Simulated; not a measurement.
# Na2Be2H6, PBE: a self-consistent calculation at fixed positions

Program: an electronic-structure code (development build), plane waves with its own PAW datasets. The cell is strained, with displaced atoms. It was generated, and needn't be a real material.

## Input

Lengths are in Å, energies in eV and positions fractional. Keys for the starting density, mixing and convergence are left out.

```yaml
crystal:
  lattice:
    - [3.316028, -0.004692, -3.328474]
    - [0.007066, 3.316554, 0.011758]
    - [3.303758, 0.018824, 3.316205]
  atoms:
    - { symbol: Na, position: [0.989143, 0.510075, 0.515228] }
    - { symbol: Na, position: [0.491214, 0.492898, 0.984013] }
    - { symbol: Be, position: [0.005339, 0.989879, 0.999417] }
    - { symbol: Be, position: [0.472861, 0.993686, 0.490264] }
    - { symbol: H, position: [0.233652, 0.996606, 0.756466] }
    - { symbol: H, position: [0.738139, 0.994947, 0.246842] }
    - { symbol: H, position: [0.242844, 0.987392, 0.254835] }
    - { symbol: H, position: [0.765771, 0.994818, 0.745271] }
    - { symbol: H, position: [0.003866, 0.514218, 0.995213] }
    - { symbol: H, position: [0.516076, 0.48418, 0.489405] }
kpoints:
  mp_grid: { grid: [4, 5, 4], shift: [0.5, 0.0, 0.0] }
magnetization:
  spin_polarized: false
scf:
  occupations: { method: methfessel_paxton, width: 0.0621 }
  lower_state_search: "off"
hamiltonian:
  pseudopotentials: { kind: paw }
  xc: pbe
basis:
  ecutwfc: 420
```

## Result

- Free energy: -3253.9360 eV per cell, -325.3936 eV per atom (its zero depends on the PAW datasets)
- Energy extrapolated to zero smearing: -3253.9360 eV per cell
- Valence electrons: 28
- k-points at the start of the run: 40
- Spin: not polarised

Electrons near each atom are the smooth valence density's integral over a sphere (radii in Å: Na 1.40, Be 1.31, H 0.66). The spheres may overlap, only waves up to 11 Å⁻¹ are summed, and the values aren't ionic charges.

| Atom | Electrons |
|---|---|
| Na 1 | 8.46 |
| Na 2 | 8.43 |
| Be 3 | 2.20 |
| Be 4 | 2.09 |
| H 5 | 0.72 |
| H 6 | 0.69 |
| H 7 | 0.73 |
| H 8 | 0.70 |
| H 9 | 0.71 |
| H 10 | 0.70 |

Long-wave Fourier components of the smooth valence density, as its integral over the cell times exp(-iG·r), in electrons:

| h k l | d, Å | Re | Im |
|---|---|---|---|
| 1 0 0 | 4.698 | 0.18 | -0.03 |
| 0 0 1 | 4.681 | 0.01 | 1.42 |
| 1 0 -1 | 3.322 | -10.8 | -1.16 |
| 0 1 0 | 3.317 | -10.9 | 0.34 |
| 1 0 1 | 3.310 | -10.8 | -0.57 |
| 0 1 1 | 2.716 | 0.02 | -1.76 |
| 1 -1 0 | 2.712 | 0.14 | -1.06 |
| 1 1 0 | 2.707 | 0.13 | 0.67 |
| 0 1 -1 | 2.696 | -0.03 | 0.72 |
| 1 -1 -1 | 2.356 | 10.8 | 0.72 |
| 2 0 0 | 2.349 | 10.9 | 1.24 |
| 1 1 1 | 2.348 | 10.8 | 0.85 |
| 0 0 2 | 2.340 | 10.7 | 0.27 |
| 1 1 -1 | 2.339 | 10.9 | 0.63 |

This state isn't known to be the ground state.
